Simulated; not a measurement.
# F12Sn2Cu2, PBE +U: a self-consistent calculation at fixed positions

Program: an electronic-structure code (development build), plane waves with its own PAW datasets. The cell matches entry 8103869 of the Crystallography Open Database, at 1.032 times its volume per atom.

## Input

Lengths are in Å, energies in eV and positions fractional. Keys for the starting density, mixing and convergence are left out.

```yaml
crystal:
  lattice:
    - [3.27313811, 4.62398861, 0.0]
    - [7.8497891, -4.62398861, 0.0]
    - [-0.23385838, -3.10185756, 4.31447492]
  atoms:
    - { symbol: F, position: [0.433, 0.315, 0.871] }
    - { symbol: F, position: [0.933, 0.815, 0.871] }
    - { symbol: F, position: [0.067, 0.185, 0.129] }
    - { symbol: F, position: [0.567, 0.685, 0.129] }
    - { symbol: F, position: [0.3065, 0.4305, 0.266] }
    - { symbol: F, position: [0.8065, 0.9305, 0.266] }
    - { symbol: F, position: [0.1935, 0.0695, 0.734] }
    - { symbol: F, position: [0.6935, 0.5695, 0.734] }
    - { symbol: Sn, position: [0.25, 0.25, 0.5] }
    - { symbol: Sn, position: [0.75, 0.75, 0.5] }
    - { symbol: Cu, position: [0.0, 0.0, 0.0], spin: 1.0 }
    - { symbol: Cu, position: [0.5, 0.5, 0.0], spin: -1.0 }
    - { symbol: F, position: [0.3735, 0.8765, 0.364] }
    - { symbol: F, position: [0.8735, 0.3765, 0.364] }
    - { symbol: F, position: [0.1265, 0.6235, 0.636] }
    - { symbol: F, position: [0.6265, 0.1235, 0.636] }
kpoints:
  mp_grid: { grid: [4, 2, 4], shift: [0.5, 0.5, 0.5] }
magnetization:
  spin_polarized: true
scf:
  occupations: { method: gaussian, width: 0.0629 }
hamiltonian:
  pseudopotentials: { kind: paw }
  xc: pbe
  hubbard:
    projectors: all-electron-ortho-atomic
    sites: [{ species: Cu, l: d, u_eff: 4.45 }]
basis:
  ecutwfc: 420
```

## Result

- Free energy: -34998.0346 eV per cell, -2187.3772 eV per atom (its zero depends on the PAW datasets)
- Energy extrapolated to zero smearing: -34998.0346 eV per cell
- Valence electrons: 150
- k-points at the start of the run: 16
- Spin: collinear
- Total spin moment of the cell: about 0.0 μB

Electrons near each atom are the smooth valence density's integral over a sphere (radii in Å: F 0.96, Sn 1.40, Cu 1.40). The spheres may overlap, only waves up to 11 Å⁻¹ are summed, and the values aren't ionic charges. The spin moments are the program's own, from other spheres that don't overlap.

| Atom | Electrons | Spin moment, μB |
|---|---|---|
| F 1 | 6.74 | -0.04 |
| F 2 | 6.74 | 0.04 |
| F 3 | 6.74 | 0.04 |
| F 4 | 6.74 | -0.04 |
| F 5 | 6.73 | 0.00 |
| F 6 | 6.73 | 0.00 |
| F 7 | 6.73 | 0.00 |
| F 8 | 6.73 | 0.00 |
| Sn 9 | 12.86 | 0.00 |
| Sn 10 | 12.86 | 0.00 |
| Cu 11 | 18.55 | 0.81 |
| Cu 12 | 18.55 | -0.81 |
| F 13 | 6.74 | 0.04 |
| F 14 | 6.74 | -0.04 |
| F 15 | 6.74 | -0.04 |
| F 16 | 6.74 | 0.04 |

Long-wave Fourier components of the smooth valence density, as its integral over the cell times exp(-iG·r), in electrons:

| h k l | d, Å | Re | Im |
|---|---|---|---|
| 1 1 0 | 4.679 | 9.66 | 0.00 |
| 1 -1 -1 | 4.361 | 10.1 | 0.00 |
| 0 0 1 | 4.314 | 10.5 | 0.00 |
| 0 2 0 | 4.256 | 11.7 | 0.00 |
| 1 1 -1 | 3.915 | 62.1 | 0.00 |
| 1 -1 0 | 3.754 | 60.4 | 0.00 |
| 0 2 1 | 3.752 | 60.2 | 0.00 |
| 2 0 -1 | 2.823 | 36.4 | 0.00 |
| 1 3 0 | 2.764 | 31.2 | 0.00 |
| 1 1 1 | 2.736 | 32.2 | 0.00 |
| 1 -1 -2 | 2.657 | 18.2 | 0.00 |
| 0 2 -1 | 2.610 | 10.2 | 0.00 |
| 1 -3 -1 | 2.579 | 11.5 | 0.00 |
| 2 2 -1 | 2.439 | 16.5 | 0.00 |

This state isn't known to be the ground state.
